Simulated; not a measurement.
# Cl7Sn4, revPBE: a self-consistent calculation at fixed positions

Program: an electronic-structure code (development build), plane waves with its own PAW datasets. The cell is a crystal's, with a point defect. It was generated, and needn't be a real material.

## Input

Lengths are in Å, energies in eV and positions fractional. Keys for the starting density, mixing and convergence are left out.

```yaml
crystal:
  lattice:
    - [7.963058, 0.025119, 0.094619]
    - [0.029677, 9.269406, -0.005538]
    - [0.053787, -0.002665, 4.542851]
  atoms:
    - { symbol: Cl, position: [0.025833, 0.839444, 0.24107] }
    - { symbol: Cl, position: [0.971328, 0.155536, 0.76289] }
    - { symbol: Cl, position: [0.516792, 0.666268, 0.229085] }
    - { symbol: Cl, position: [0.634207, 0.070733, 0.264359] }
    - { symbol: Cl, position: [0.351542, 0.922654, 0.764088] }
    - { symbol: Cl, position: [0.140789, 0.422269, 0.22971] }
    - { symbol: Cl, position: [0.863462, 0.578738, 0.738674] }
    - { symbol: Sn, position: [0.218142, 0.083915, 0.260924] }
    - { symbol: Sn, position: [0.762101, 0.940079, 0.753221] }
    - { symbol: Sn, position: [0.74113, 0.431351, 0.226602] }
    - { symbol: Sn, position: [0.276561, 0.581574, 0.763122] }
kpoints:
  mp_grid: { grid: [3, 2, 4], shift: [0.5, 0.5, 0.5] }
magnetization:
  spin_polarized: false
scf:
  occupations: { method: fermi_dirac }
  lower_state_search: "off"
hamiltonian:
  pseudopotentials: { kind: paw }
  xc: revpbe
total_charge: 1
basis:
  ecutwfc: 420
```

## Result

- Free energy: -31711.0002 eV per cell, -2882.8182 eV per atom (its zero depends on the PAW datasets)
- Energy extrapolated to zero smearing: -31711.0001 eV per cell
- Valence electrons: 104
- k-points at the start of the run: 12
- Spin: not polarised

Electrons near each atom are the smooth valence density's integral over a sphere (radii in Å: Cl 1.28, Sn 1.40). The spheres may overlap, only waves up to 11 Å⁻¹ are summed, and the values aren't ionic charges.

| Atom | Electrons |
|---|---|
| Cl 1 | 6.15 |
| Cl 2 | 6.18 |
| Cl 3 | 6.13 |
| Cl 4 | 6.18 |
| Cl 5 | 6.15 |
| Cl 6 | 6.16 |
| Cl 7 | 6.14 |
| Sn 8 | 11.82 |
| Sn 9 | 11.87 |
| Sn 10 | 11.80 |
| Sn 11 | 11.75 |

Long-wave Fourier components of the smooth valence density, as its integral over the cell times exp(-iG·r), in electrons:

| h k l | d, Å | Re | Im |
|---|---|---|---|
| 0 1 0 | 9.269 | 4.40 | 5.33 |
| 1 0 0 | 7.961 | 7.17 | 0.69 |
| 1 1 0 | 6.059 | 2.43 | -6.42 |
| 1 -1 0 | 6.021 | -0.47 | 6.51 |
| 0 2 0 | 4.635 | 30.5 | -7.44 |
| 0 0 1 | 4.542 | 3.56 | -5.21 |
| 0 1 -1 | 4.081 | 11.6 | -2.90 |
| 0 1 1 | 4.077 | -16.9 | 4.10 |
| 1 2 0 | 4.016 | -18.1 | 7.46 |
| 1 -2 0 | 3.994 | 15.3 | -0.59 |
| 1 0 1 | 3.986 | -1.27 | 3.15 |
| 2 0 0 | 3.981 | -27.6 | -1.23 |
| 1 0 -1 | 3.905 | 1.05 | -2.68 |
| 2 1 0 | 3.666 | -6.71 | 0.99 |

This state isn't known to be the ground state.
